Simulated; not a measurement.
# Ni4O4, LDA +U: a self-consistent calculation at fixed positions

Program: an electronic-structure code (development build), plane waves with its own PAW datasets. The cell is a known structure type with other elements put in, at an estimated volume. It was generated, and needn't be a real material.

## Input

Lengths are in Å, energies in eV and positions fractional. Keys for the starting density, mixing and convergence are left out.

```yaml
crystal:
  lattice:
    - [3.074386, 5.324988, 0.0]
    - [-1.537193, 2.662494, 0.0]
    - [0.0, 0.0, 4.925037]
  atoms:
    - { symbol: Ni, position: [0.16665, 0.3334, 0.0], spin: 2.0 }
    - { symbol: Ni, position: [0.66665, 0.3334, 0.0], spin: -2.0 }
    - { symbol: Ni, position: [0.3333, 0.6667, 0.5], spin: 2.0 }
    - { symbol: Ni, position: [0.8333, 0.6667, 0.5], spin: -2.0 }
    - { symbol: O, position: [0.16665, 0.3334, 0.3823] }
    - { symbol: O, position: [0.66665, 0.3334, 0.3823] }
    - { symbol: O, position: [0.3333, 0.6667, 0.8823] }
    - { symbol: O, position: [0.8333, 0.6667, 0.8823] }
kpoints:
  mp_grid: { grid: [4, 7, 4], shift: [0.5, 0.0, 0.0] }
magnetization:
  spin_polarized: true
scf:
  occupations: { method: fermi_dirac }
hamiltonian:
  pseudopotentials: { kind: paw }
  xc: lda
  hubbard:
    projectors: all-electron-ortho-atomic
    sites: [{ species: Ni, l: d, u: 3.55, j: 0.72 }]
    double_counting: amf
basis:
  ecutwfc: 420
```

## Result

- Free energy: -25310.0240 eV per cell, -3163.7530 eV per atom (its zero depends on the PAW datasets)
- Energy extrapolated to zero smearing: -25309.9724 eV per cell
- Valence electrons: 96
- k-points at the start of the run: 42
- Spin: collinear
- Total spin moment of the cell: about 0.0 μB

Electrons near each atom are the smooth valence density's integral over a sphere (radii in Å: Ni 1.38, O 0.95). The spheres may overlap, only waves up to 11 Å⁻¹ are summed, and the values aren't ionic charges. The spin moments are the program's own, from other spheres that don't overlap.

| Atom | Electrons | Spin moment, μB |
|---|---|---|
| Ni 1 | 18.52 | 1.29 |
| Ni 2 | 18.52 | -1.29 |
| Ni 3 | 18.52 | 1.29 |
| Ni 4 | 18.52 | -1.29 |
| O 5 | 5.78 | 0.10 |
| O 6 | 5.78 | -0.10 |
| O 7 | 5.78 | 0.10 |
| O 8 | 5.78 | -0.10 |

Long-wave Fourier components of the smooth valence density, as its integral over the cell times exp(-iG·r), in electrons:

| h k l | d, Å | Re | Im |
|---|---|---|---|
| 0 1 0 | 2.663 | -33.6 | 0.01 |
| 2 0 0 | 2.663 | -33.5 | -0.01 |
| 2 1 0 | 2.663 | -33.5 | 0.00 |
| 0 0 2 | 2.462 | 49.8 | 15.2 |
| 0 1 1 | 2.342 | -8.43 | -31.3 |
| 0 1 -1 | 2.342 | 8.42 | -31.3 |
| 2 0 1 | 2.342 | -8.52 | -31.5 |
| 2 0 -1 | 2.342 | 8.54 | -31.5 |
| 2 1 1 | 2.342 | 8.50 | 31.5 |
| 2 1 -1 | 2.342 | -8.50 | 31.5 |
| 0 1 2 | 1.808 | -19.7 | -4.96 |
| 0 1 -2 | 1.808 | -19.7 | 4.97 |
| 2 0 2 | 1.808 | -19.7 | -5.14 |
| 2 0 -2 | 1.808 | -19.7 | 5.13 |

A later search on this cell and these settings reached a state 21 meV per atom lower, so the state above isn't the ground state.
